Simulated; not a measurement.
# Sr2B2Cl2, r2SCAN: a self-consistent calculation at fixed positions

Program: an electronic-structure code (development build), plane waves with its own PAW datasets. The cell is a known structure type with other elements put in, then strained and with its atoms displaced. It was generated, and needn't be a real material.

## Input

Lengths are in Å, energies in eV and positions fractional. Keys for the starting density, mixing and convergence are left out.

```yaml
crystal:
  lattice:
    - [3.970366, -0.055518, -0.039534]
    - [-0.055518, 4.155233, -0.102504]
    - [-0.066671, -0.172863, 6.727445]
  atoms:
    - { symbol: Sr, position: [0.247719, 0.256122, 0.202519] }
    - { symbol: Sr, position: [0.762178, 0.723585, 0.795969] }
    - { symbol: B, position: [0.754916, 0.239562, 0.99087] }
    - { symbol: B, position: [0.297631, 0.76354, 0.979055] }
    - { symbol: Cl, position: [0.227859, 0.230379, 0.630158] }
    - { symbol: Cl, position: [0.775993, 0.755484, 0.353647] }
kpoints:
  mp_grid: { grid: [5, 4, 3], shift: [0.0, 0.0, 0.0] }
magnetization:
  spin_polarized: false
scf:
  occupations: { method: methfessel_paxton, width: 0.0218 }
  lower_state_search: "off"
hamiltonian:
  pseudopotentials: { kind: paw }
  xc: r2scan
basis:
  ecutwfc: 500
```

## Result

- Free energy: -9588.8130 eV per cell, -1598.1355 eV per atom (its zero depends on the PAW datasets)
- Energy extrapolated to zero smearing: -9588.8130 eV per cell
- Valence electrons: 40
- k-points at the start of the run: 31
- Spin: not polarised

Electrons near each atom are the smooth valence density's integral over a sphere (radii in Å: Sr 1.40, B 1.15, Cl 1.28). The spheres may overlap, only waves up to 11 Å⁻¹ are summed, and the values aren't ionic charges.

| Atom | Electrons |
|---|---|
| Sr 1 | 8.31 |
| Sr 2 | 8.42 |
| B 3 | 2.45 |
| B 4 | 2.47 |
| Cl 5 | 6.25 |
| Cl 6 | 6.26 |

Long-wave Fourier components of the smooth valence density, as its integral over the cell times exp(-iG·r), in electrons:

| h k l | d, Å | Re | Im |
|---|---|---|---|
| 0 0 1 | 6.720 | 2.05 | 0.13 |
| 0 1 0 | 4.150 | -0.25 | -0.04 |
| 1 0 0 | 3.969 | 1.52 | 0.04 |
| 0 1 -1 | 3.614 | 3.70 | 0.64 |
| 0 1 1 | 3.454 | -4.60 | -0.16 |
| 1 0 -1 | 3.449 | 2.79 | 0.20 |
| 1 0 1 | 3.386 | -4.91 | 0.52 |
| 0 0 2 | 3.360 | -6.79 | 0.40 |
| 1 -1 0 | 2.909 | 13.2 | -0.84 |
| 1 1 0 | 2.829 | -12.8 | -0.88 |
| 1 -1 1 | 2.690 | -2.82 | -0.16 |
| 0 1 -2 | 2.679 | 11.2 | -0.13 |
| 1 1 -1 | 2.655 | 1.81 | -0.68 |
| 1 -1 -1 | 2.650 | -4.25 | 0.79 |

This state isn't known to be the ground state.
